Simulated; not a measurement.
# SeCl2, PBE: a self-consistent calculation at fixed positions

Program: an electronic-structure code (development build), plane waves with its own PAW datasets. The system is an isolated atom, molecule or cluster in a periodic box.

## Input

Lengths are in Å, energies in eV and positions fractional. Keys for the starting density, mixing and convergence are left out.

```yaml
crystal:
  lattice:
    - [10.905588, 0.0, 0.0]
    - [0.0, 10.905588, 0.0]
    - [0.0, 0.0, 10.905588]
  atoms:
    - { symbol: Se, position: [0.5, 0.5, 0.5] }
    - { symbol: Cl, position: [0.659855835, 0.5, 0.610896872] }
    - { symbol: Cl, position: [0.340144165, 0.5, 0.610896872] }
kpoints:
  mp_grid: { grid: [1, 1, 1], shift: [0.0, 0.0, 0.0] }
magnetization:
  spin_polarized: false
scf:
  occupations: { method: gaussian, width: 0.0548 }
  lower_state_search: "off"
hamiltonian:
  pseudopotentials: { kind: paw }
  xc: pbe
basis:
  ecutwfc: 420
```

## Result

- Free energy: -7628.3835 eV per cell, -2542.7945 eV per atom (its zero depends on the PAW datasets)
- Energy extrapolated to zero smearing: -7628.3835 eV per cell
- Valence electrons: 30
- k-points at the start of the run: 1
- Spin: not polarised

Electrons near each atom are the smooth valence density's integral over a sphere (radii in Å: Se 1.40, Cl 1.28). The spheres may overlap, only waves up to 11 Å⁻¹ are summed, and the values aren't ionic charges.

| Atom | Electrons |
|---|---|
| Se 1 | 15.14 |
| Cl 2 | 6.22 |
| Cl 3 | 6.22 |

Long-wave Fourier components of the smooth valence density, as its integral over the cell times exp(-iG·r), in electrons:

| h k l | d, Å | Re | Im |
|---|---|---|---|
| 0 0 1 | 10.906 | -25.6 | 8.58 |
| 0 1 0 | 10.906 | -28.6 | 0.00 |
| 1 0 0 | 10.906 | -22.5 | 0.00 |
| 0 1 1 | 7.711 | 24.4 | -8.09 |
| 0 1 -1 | 7.711 | 24.4 | 8.09 |
| 1 0 1 | 7.711 | 20.0 | -4.39 |
| 1 0 -1 | 7.711 | 20.0 | 4.39 |
| 1 1 0 | 7.711 | 21.6 | 0.00 |
| 1 -1 0 | 7.711 | 21.6 | 0.00 |
| 1 1 1 | 6.296 | -19.2 | 4.16 |
| 1 1 -1 | 6.296 | -19.2 | -4.16 |
| 1 -1 1 | 6.296 | -19.2 | 4.16 |
| 1 -1 -1 | 6.296 | -19.2 | -4.16 |
| 0 0 2 | 5.453 | 16.0 | -11.1 |

This state isn't known to be the ground state.
